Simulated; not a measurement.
# F6KAgCs2, r2SCAN: a self-consistent calculation at fixed positions

Program: an electronic-structure code (development build), plane waves with its own PAW datasets. The cell is a slab in vacuum. It was generated, and needn't be a real material.

## Input

Lengths are in Å, energies in eV and positions fractional. Keys for the starting density, mixing and convergence are left out.

```yaml
crystal:
  lattice:
    - [6.574445, 0.0, 0.0]
    - [-3.393787, -5.660514, 0.0]
    - [0.0, 0.0, 13.855219]
  atoms:
    - { symbol: F, position: [0.870938, 0.461899, 0.335148] }
    - { symbol: F, position: [0.085655, 0.319446, 0.159559] }
    - { symbol: F, position: [0.621505, 0.893308, 0.154873] }
    - { symbol: F, position: [0.419083, 0.976046, 0.343878] }
    - { symbol: F, position: [0.868195, 0.985489, 0.332931] }
    - { symbol: F, position: [0.607959, 0.302057, 0.174961] }
    - { symbol: K, position: [0.454026, 0.523825, 0.055638] }
    - { symbol: Ag, position: [0.779357, 0.18825, 0.25094] }
    - { symbol: Cs, position: [0.397574, 0.479834, 0.357911] }
    - { symbol: Cs, position: [0.063489, 0.828528, 0.143468] }
kpoints:
  mp_grid: { grid: [3, 3, 1], shift: [0.5, 0.5, 0.0] }
magnetization:
  spin_polarized: false
scf:
  occupations: { method: fermi_dirac }
  lower_state_search: "off"
hamiltonian:
  pseudopotentials: { kind: paw }
  xc: r2scan
basis:
  ecutwfc: 500
```

## Result

- Free energy: -25379.7237 eV per cell, -2537.9724 eV per atom (its zero depends on the PAW datasets)
- Energy extrapolated to zero smearing: -25379.6207 eV per cell
- Valence electrons: 88
- k-points at the start of the run: 5
- Spin: not polarised

Electrons near each atom are the smooth valence density's integral over a sphere (radii in Å: F 0.96, K 1.40, Ag 1.40, Cs 1.40). The spheres may overlap, only waves up to 11 Å⁻¹ are summed, and the values aren't ionic charges.

| Atom | Electrons |
|---|---|
| F 1 | 6.67 |
| F 2 | 6.71 |
| F 3 | 6.68 |
| F 4 | 6.61 |
| F 5 | 6.64 |
| F 6 | 6.71 |
| K 7 | 7.83 |
| Ag 8 | 18.21 |
| Cs 9 | 6.67 |
| Cs 10 | 6.66 |

Long-wave Fourier components of the smooth valence density, as the integral over the cell of the density times exp(-iG·r), in electrons:

| h k l | d, Å | Re | Im |
|---|---|---|---|
| 0 0 1 | 13.855 | 7.54 | -70.7 |
| 0 0 2 | 6.928 | -33.2 | -4.71 |
| 1 -1 0 | 5.732 | -10.8 | 14.5 |
| 0 1 0 | 5.660 | 3.06 | -17.6 |
| 1 0 0 | 5.639 | -4.18 | 19.8 |
| 1 -1 1 | 5.296 | 17.6 | 17.4 |
| 1 -1 -1 | 5.296 | -5.87 | -12.1 |
| 0 1 1 | 5.240 | -22.6 | -6.10 |
| 0 1 -1 | 5.240 | 13.9 | 7.92 |
| 1 0 1 | 5.223 | 17.5 | -1.94 |
| 1 0 -1 | 5.223 | -23.9 | -1.15 |
| 0 0 3 | 4.618 | 3.64 | 1.75 |
| 1 -1 2 | 4.416 | 22.5 | -10.9 |
| 1 -1 -2 | 4.416 | 17.4 | -2.34 |

This state isn't known to be the ground state.
